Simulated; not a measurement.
# Li4Pb2Cd2, r2SCAN: a self-consistent calculation at fixed positions

Program: an electronic-structure code (development build), plane waves with its own PAW datasets. The cell is strained, with displaced atoms. It was generated, and needn't be a real material.

## Input

Lengths are in Å, energies in eV and positions fractional. Keys for the starting density, mixing and convergence are left out.

```yaml
crystal:
  lattice:
    - [-3.339526, -0.039147, 3.370786]
    - [3.330753, -0.002745, 3.362014]
    - [0.036401, 6.844684, -0.041892]
  atoms:
    - { symbol: Li, position: [0.010709, 0.512171, 0.261433] }
    - { symbol: Li, position: [0.50052, 0.016324, 0.755392] }
    - { symbol: Pb, position: [0.998054, 0.000273, 0.005629] }
    - { symbol: Pb, position: [0.502584, 0.50016, 0.491883] }
    - { symbol: Cd, position: [0.988731, 0.516135, 0.740886] }
    - { symbol: Cd, position: [0.508739, 0.000488, 0.24921] }
    - { symbol: Li, position: [0.009874, 0.018234, 0.504474] }
    - { symbol: Li, position: [0.505113, 0.492667, 0.001139] }
kpoints:
  mp_grid: { grid: [4, 4, 3], shift: [0.5, 0.0, 0.5] }
magnetization:
  spin_polarized: false
scf:
  occupations: { method: fermi_dirac }
  lower_state_search: "off"
hamiltonian:
  pseudopotentials: { kind: paw }
  xc: r2scan
basis:
  ecutwfc: 500
```

## Result

- Free energy: -41200.8279 eV per cell, -5150.1035 eV per atom (its zero depends on the PAW datasets)
- Energy extrapolated to zero smearing: -41200.8120 eV per cell
- Valence electrons: 80
- k-points at the start of the run: 24
- Spin: not polarised

Electrons near each atom are the smooth valence density's integral over a sphere (radii in Å: Li 1.40, Pb 1.40, Cd 1.40). The spheres may overlap, only waves up to 11 Å⁻¹ are summed, and the values aren't ionic charges.

| Atom | Electrons |
|---|---|
| Li 1 | 2.65 |
| Li 2 | 2.61 |
| Pb 3 | 12.21 |
| Pb 4 | 12.24 |
| Cd 5 | 18.81 |
| Cd 6 | 18.84 |
| Li 7 | 2.57 |
| Li 8 | 2.54 |

Long-wave Fourier components of the smooth valence density, as its integral over the cell times exp(-iG·r), in electrons:

| h k l | d, Å | Re | Im |
|---|---|---|---|
| 0 0 1 | 6.844 | -1.04 | -1.02 |
| 1 0 0 | 4.744 | -0.01 | 2.20 |
| 0 1 0 | 4.732 | 0.07 | 1.21 |
| 1 0 -1 | 3.929 | 14.1 | -27.1 |
| 0 1 -1 | 3.894 | 17.3 | 26.7 |
| 0 1 1 | 3.891 | 14.8 | -26.7 |
| 1 0 1 | 3.870 | 13.2 | 27.2 |
| 0 0 2 | 3.422 | -12.1 | -1.28 |
| 1 1 0 | 3.366 | -12.1 | 1.41 |
| 1 -1 0 | 3.335 | -11.9 | -1.99 |
| 1 1 -1 | 3.035 | 0.36 | 1.15 |
| 1 -1 -1 | 3.011 | -2.40 | 0.51 |
| 1 1 1 | 3.006 | 1.25 | -0.10 |
| 1 -1 1 | 2.985 | 3.91 | -0.29 |

This state isn't known to be the ground state.
